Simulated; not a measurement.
# CaIn2Ge2, a composed functional: a self-consistent calculation at fixed positions

Program: an electronic-structure code (development build), plane waves with its own PAW datasets. The cell is a known structure type with other elements put in, at an estimated volume. It was generated, and needn't be a real material.

## Input

Lengths are in Å, energies in eV and positions fractional. Keys for the starting density, mixing and convergence are left out.

```yaml
crystal:
  lattice:
    - [0.0, 4.642565, 0.0]
    - [4.642565, 0.0, 0.0]
    - [2.321282, 2.321282, -5.360433]
  atoms:
    - { symbol: Ca, position: [0.0, 0.0, 0.0] }
    - { symbol: In, position: [0.75, 0.25, 0.5] }
    - { symbol: In, position: [0.25, 0.75, 0.5] }
    - { symbol: Ge, position: [0.379, 0.379, 0.242] }
    - { symbol: Ge, position: [0.621, 0.621, 0.758] }
kpoints:
  mp_grid: { grid: [4, 4, 4], shift: [0.0, 0.0, 0.0] }
magnetization:
  spin_polarized: false
scf:
  occupations: { method: fermi_dirac }
  lower_state_search: "off"
hamiltonian:
  pseudopotentials: { kind: paw }
  xc: { exchange: r2scan, correlation: pbe }
basis:
  ecutwfc: 500
```

## Result

- Free energy: -21649.8194 eV per cell, -4329.9639 eV per atom (its zero depends on the PAW datasets)
- Energy extrapolated to zero smearing: -21649.7755 eV per cell
- Valence electrons: 64
- k-points at the start of the run: 13
- Spin: not polarised

Electrons near each atom are the smooth valence density's integral over a sphere (radii in Å: Ca 1.40, In 1.40, Ge 1.40). The spheres may overlap, only waves up to 11 Å⁻¹ are summed, and the values aren't ionic charges.

| Atom | Electrons |
|---|---|
| Ca 1 | 8.29 |
| In 2 | 11.60 |
| In 3 | 11.60 |
| Ge 4 | 13.07 |
| Ge 5 | 13.07 |

Long-wave Fourier components of the smooth valence density, as its integral over the cell times exp(-iG·r), in electrons:

| h k l | d, Å | Re | Im |
|---|---|---|---|
| 0 0 1 | 5.360 | -12.3 | 0.00 |
| 0 1 1 | 4.260 | -9.58 | 0.00 |
| 1 0 1 | 4.260 | -9.58 | 0.00 |
| 0 1 0 | 4.260 | -9.58 | 0.00 |
| 1 0 0 | 4.260 | -9.58 | 0.00 |
| 1 -1 0 | 3.283 | 9.96 | 0.00 |
| 1 1 1 | 3.283 | 9.96 | 0.00 |
| 0 1 2 | 2.832 | 17.5 | 0.00 |
| 0 1 -1 | 2.832 | 17.5 | 0.00 |
| 1 0 2 | 2.832 | 17.5 | 0.00 |
| 1 0 -1 | 2.832 | 17.5 | 0.00 |
| 1 1 0 | 2.800 | 20.3 | 0.00 |
| 1 1 2 | 2.800 | 20.3 | 0.00 |
| 1 -1 1 | 2.800 | 20.3 | 0.00 |

This state isn't known to be the ground state.
